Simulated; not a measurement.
# Mn8Se8, a composed functional: a self-consistent calculation at fixed positions

Program: an electronic-structure code (development build), plane waves with its own PAW datasets. The cell is a slab in vacuum. It was generated, and needn't be a real material.

## Input

Lengths are in Å, energies in eV and positions fractional. Keys for the starting density, mixing and convergence are left out.

```yaml
crystal:
  lattice:
    - [3.773093, 0.0, 0.0]
    - [-0.065892, -3.900212, 0.0]
    - [0.0, 0.0, 29.433197]
  atoms:
    - { symbol: Mn, position: [0.785505, 0.260568, 0.044354] }
    - { symbol: Mn, position: [0.170661, 0.691149, 0.134314] }
    - { symbol: Mn, position: [0.719978, 0.162769, 0.218718] }
    - { symbol: Mn, position: [0.202554, 0.673061, 0.319059] }
    - { symbol: Mn, position: [0.71086, 0.208762, 0.404951] }
    - { symbol: Mn, position: [0.100095, 0.651837, 0.501952] }
    - { symbol: Mn, position: [0.626807, 0.218049, 0.591097] }
    - { symbol: Mn, position: [0.083537, 0.698177, 0.672737] }
    - { symbol: Se, position: [0.324426, 0.716955, 0.040435] }
    - { symbol: Se, position: [0.74691, 0.233116, 0.126128] }
    - { symbol: Se, position: [0.244783, 0.701021, 0.221138] }
    - { symbol: Se, position: [0.607283, 0.204888, 0.315049] }
    - { symbol: Se, position: [0.24303, 0.695574, 0.413744] }
    - { symbol: Se, position: [0.598805, 0.164846, 0.498727] }
    - { symbol: Se, position: [0.118811, 0.71566, 0.583307] }
    - { symbol: Se, position: [0.615269, 0.192198, 0.676016] }
kpoints:
  mp_grid: { grid: [5, 5, 1], shift: [0.0, 0.5, 0.0] }
magnetization:
  spin_polarized: false
scf:
  occupations: { method: fermi_dirac }
  lower_state_search: "off"
hamiltonian:
  pseudopotentials: { kind: paw }
  xc: { exchange: rpbe, correlation: pbe }
basis:
  ecutwfc: 420
```

## Result

- Free energy: -75018.0044 eV per cell, -4688.6253 eV per atom (its zero depends on the PAW datasets)
- Energy extrapolated to zero smearing: -75017.0979 eV per cell
- Valence electrons: 248
- k-points at the start of the run: 13
- Spin: not polarised

Electrons near each atom are the smooth valence density's integral over a sphere (radii in Å: Mn 1.40, Se 1.40). The spheres may overlap, only waves up to 11 Å⁻¹ are summed, and the values aren't ionic charges.

| Atom | Electrons |
|---|---|
| Mn 1 | 14.15 |
| Mn 2 | 14.17 |
| Mn 3 | 14.03 |
| Mn 4 | 14.10 |
| Mn 5 | 14.05 |
| Mn 6 | 14.21 |
| Mn 7 | 14.14 |
| Mn 8 | 14.01 |
| Se 9 | 14.95 |
| Se 10 | 15.09 |
| Se 11 | 15.02 |
| Se 12 | 15.05 |
| Se 13 | 14.98 |
| Se 14 | 14.98 |
| Se 15 | 15.08 |
| Se 16 | 15.00 |

Long-wave Fourier components of the smooth valence density, as its integral over the cell times exp(-iG·r), in electrons:

| h k l | d, Å | Re | Im |
|---|---|---|---|
| 0 0 1 | 29.433 | -53.2 | -62.1 |
| 0 0 2 | 14.717 | 15.2 | -58.5 |
| 0 0 3 | 9.811 | 16.0 | -9.98 |
| 0 0 4 | 7.358 | -12.4 | -4.89 |
| 0 0 5 | 5.887 | -6.28 | -23.6 |
| 0 0 6 | 4.905 | 15.2 | -20.5 |
| 0 0 7 | 4.205 | 0.05 | -1.58 |
| 0 1 0 | 3.900 | -7.31 | -1.30 |
| 0 1 1 | 3.866 | -2.35 | 2.92 |
| 0 1 -1 | 3.866 | -1.86 | -4.12 |
| 1 0 0 | 3.773 | -6.92 | -0.27 |
| 0 1 2 | 3.770 | -5.77 | 2.50 |
| 0 1 -2 | 3.770 | -5.52 | 0.42 |
| 1 0 1 | 3.742 | -1.21 | 10.4 |

This state isn't known to be the ground state.
